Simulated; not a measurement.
# Zn3Cu3F6Br2, r2SCAN: a self-consistent calculation at fixed positions

Program: an electronic-structure code (development build), plane waves with its own PAW datasets. The cell is a stack of two films. It was generated, and needn't be a real material.

## Input

Lengths are in Å, energies in eV and positions fractional. Keys for the starting density, mixing and convergence are left out.

```yaml
crystal:
  lattice:
    - [4.423654, -0.004543, 0.040365]
    - [-1.767511, 3.776481, -0.025487]
    - [0.113805, -0.029078, 12.029264]
  atoms:
    - { symbol: Zn, position: [0.132682, 0.832025, 0.02184] }
    - { symbol: Zn, position: [0.438967, 0.471452, 0.156236] }
    - { symbol: Zn, position: [0.815415, 0.16555, 0.268635] }
    - { symbol: Cu, position: [0.79951, 0.165787, 0.086289] }
    - { symbol: Cu, position: [0.167767, 0.821744, 0.201764] }
    - { symbol: Cu, position: [0.440648, 0.501345, 0.318407] }
    - { symbol: F, position: [0.117275, 0.679681, 0.78009] }
    - { symbol: F, position: [0.855639, 0.92722, 0.468806] }
    - { symbol: F, position: [0.529483, 0.29921, 0.618038] }
    - { symbol: F, position: [0.397145, 0.430891, 0.95993] }
    - { symbol: F, position: [0.204282, 0.570732, 0.584779] }
    - { symbol: F, position: [0.740229, 0.066858, 0.89049] }
    - { symbol: Br, position: [0.299095, 0.488483, 0.713719] }
    - { symbol: Br, position: [0.637794, 0.160999, 0.410008] }
kpoints:
  mp_grid: { grid: [5, 5, 2], shift: [0.5, 0.5, 0.5] }
magnetization:
  spin_polarized: false
scf:
  occupations: { method: fermi_dirac }
  lower_state_search: "off"
hamiltonian:
  pseudopotentials: { kind: paw }
  xc: r2scan
total_charge: -2
basis:
  ecutwfc: 500
```

## Result

- Free energy: -40283.7952 eV per cell, -2877.4139 eV per atom (its zero depends on the PAW datasets)
- Energy extrapolated to zero smearing: -40283.7301 eV per cell
- Valence electrons: 151
- k-points at the start of the run: 25
- Spin: not polarised

Electrons near each atom are the smooth valence density's integral over a sphere (radii in Å: Zn 1.40, Cu 1.40, F 0.96, Br 1.40). The spheres may overlap, only waves up to 11 Å⁻¹ are summed, and the values aren't ionic charges.

| Atom | Electrons |
|---|---|
| Zn 1 | 11.25 |
| Zn 2 | 12.02 |
| Zn 3 | 12.54 |
| Cu 4 | 18.67 |
| Cu 5 | 18.91 |
| Cu 6 | 19.23 |
| F 7 | 6.94 |
| F 8 | 6.83 |
| F 9 | 6.77 |
| F 10 | 6.68 |
| F 11 | 6.80 |
| F 12 | 6.67 |
| Br 13 | 8.28 |
| Br 14 | 7.37 |

Long-wave Fourier components of the smooth valence density, as its integral over the cell times exp(-iG·r), in electrons:

| h k l | d, Å | Re | Im |
|---|---|---|---|
| 0 0 1 | 12.028 | 18.9 | -44.7 |
| 0 0 2 | 6.014 | -13.6 | -17.6 |
| 0 0 3 | 4.009 | 4.29 | 6.68 |
| 1 0 0 | 4.004 | -6.08 | -8.24 |
| 1 0 1 | 3.816 | 14.1 | 4.90 |
| 1 0 -1 | 3.783 | 8.27 | -5.74 |
| 0 1 0 | 3.775 | -6.59 | -4.81 |
| 1 -1 0 | 3.619 | -6.52 | 13.2 |
| 0 1 -1 | 3.607 | 15.4 | 2.94 |
| 0 1 1 | 3.596 | 9.59 | -4.30 |
| 1 -1 1 | 3.483 | -7.92 | -7.63 |
| 1 -1 -1 | 3.449 | -16.0 | 4.04 |
| 1 0 2 | 3.356 | -2.74 | 5.83 |
| 1 0 -2 | 3.311 | 15.2 | 24.6 |

This state isn't known to be the ground state.
